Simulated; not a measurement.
# Al2Te4Cd, PBE with spin-orbit coupling: a self-consistent calculation at fixed positions

Program: an electronic-structure code (development build), plane waves with its own PAW datasets. The cell is a known structure type with other elements put in, at an estimated volume. It was generated, and needn't be a real material.

## Input

Lengths are in Å, energies in eV and positions fractional. Keys for the starting density, mixing and convergence are left out.

```yaml
crystal:
  lattice:
    - [0.0, 6.055942, 0.0]
    - [6.055942, 0.0, 0.0]
    - [3.027971, 3.027971, -6.107383]
  atoms:
    - { symbol: Al, position: [0.75, 0.25, 0.5] }
    - { symbol: Te, position: [0.375, 0.375, 0.75] }
    - { symbol: Te, position: [0.625, 0.125, 0.25] }
    - { symbol: Te, position: [0.875, 0.875, 0.75] }
    - { symbol: Te, position: [0.125, 0.625, 0.25] }
    - { symbol: Cd, position: [0.0, 0.0, 0.0] }
    - { symbol: Al, position: [0.5, 0.5, 0.0] }
kpoints:
  mp_grid: { grid: [4, 4, 3], shift: [0.0, 0.0, 0.5] }
magnetization:
  noncollinear: true
  spin_orbit: true
scf:
  occupations: { method: fermi_dirac, width: 0.1473 }
hamiltonian:
  pseudopotentials: { kind: paw_fr }
  xc: pbe
basis:
  ecutwfc: 420
```

## Result

- Free energy: -37265.3119 eV per cell, -5323.6160 eV per atom (its zero depends on the PAW datasets)
- Energy extrapolated to zero smearing: -37265.3112 eV per cell
- Valence electrons: 90
- k-points at the start of the run: 26
- Spin: spinor wavefunctions, with every site's spin moment under 0.01 μB

Electrons near each atom are the smooth valence density's integral over a sphere (radii in Å: Al 1.40, Te 1.40, Cd 1.40). The spheres may overlap, only waves up to 11 Å⁻¹ are summed, and the values aren't ionic charges.

| Atom | Electrons |
|---|---|
| Al 1 | 2.08 |
| Te 2 | 14.25 |
| Te 3 | 14.25 |
| Te 4 | 14.25 |
| Te 5 | 14.25 |
| Cd 6 | 19.00 |
| Al 7 | 2.07 |

Long-wave Fourier components of the smooth valence density, as its integral over the cell times exp(-iG·r), in electrons:

| h k l | d, Å | Re | Im |
|---|---|---|---|
| 0 0 1 | 6.107 | 17.8 | 0.00 |
| 0 1 0 | 5.426 | 15.6 | -1.67 |
| 0 1 1 | 5.426 | 15.6 | 1.66 |
| 1 0 0 | 5.426 | 15.6 | 1.66 |
| 1 0 1 | 5.426 | 15.6 | -1.66 |
| 1 1 1 | 4.282 | 16.0 | 0.00 |
| 1 -1 0 | 4.282 | 16.0 | 0.00 |
| 1 1 0 | 3.506 | 16.4 | 42.7 |
| 1 1 2 | 3.506 | 16.4 | -42.7 |
| 1 -1 1 | 3.506 | 16.4 | 42.7 |
| 1 -1 -1 | 3.506 | 16.4 | -42.7 |
| 0 1 2 | 3.379 | 13.8 | -0.56 |
| 0 1 -1 | 3.379 | 13.8 | 0.56 |
| 1 0 2 | 3.379 | 13.8 | 0.56 |

This state isn't known to be the ground state.
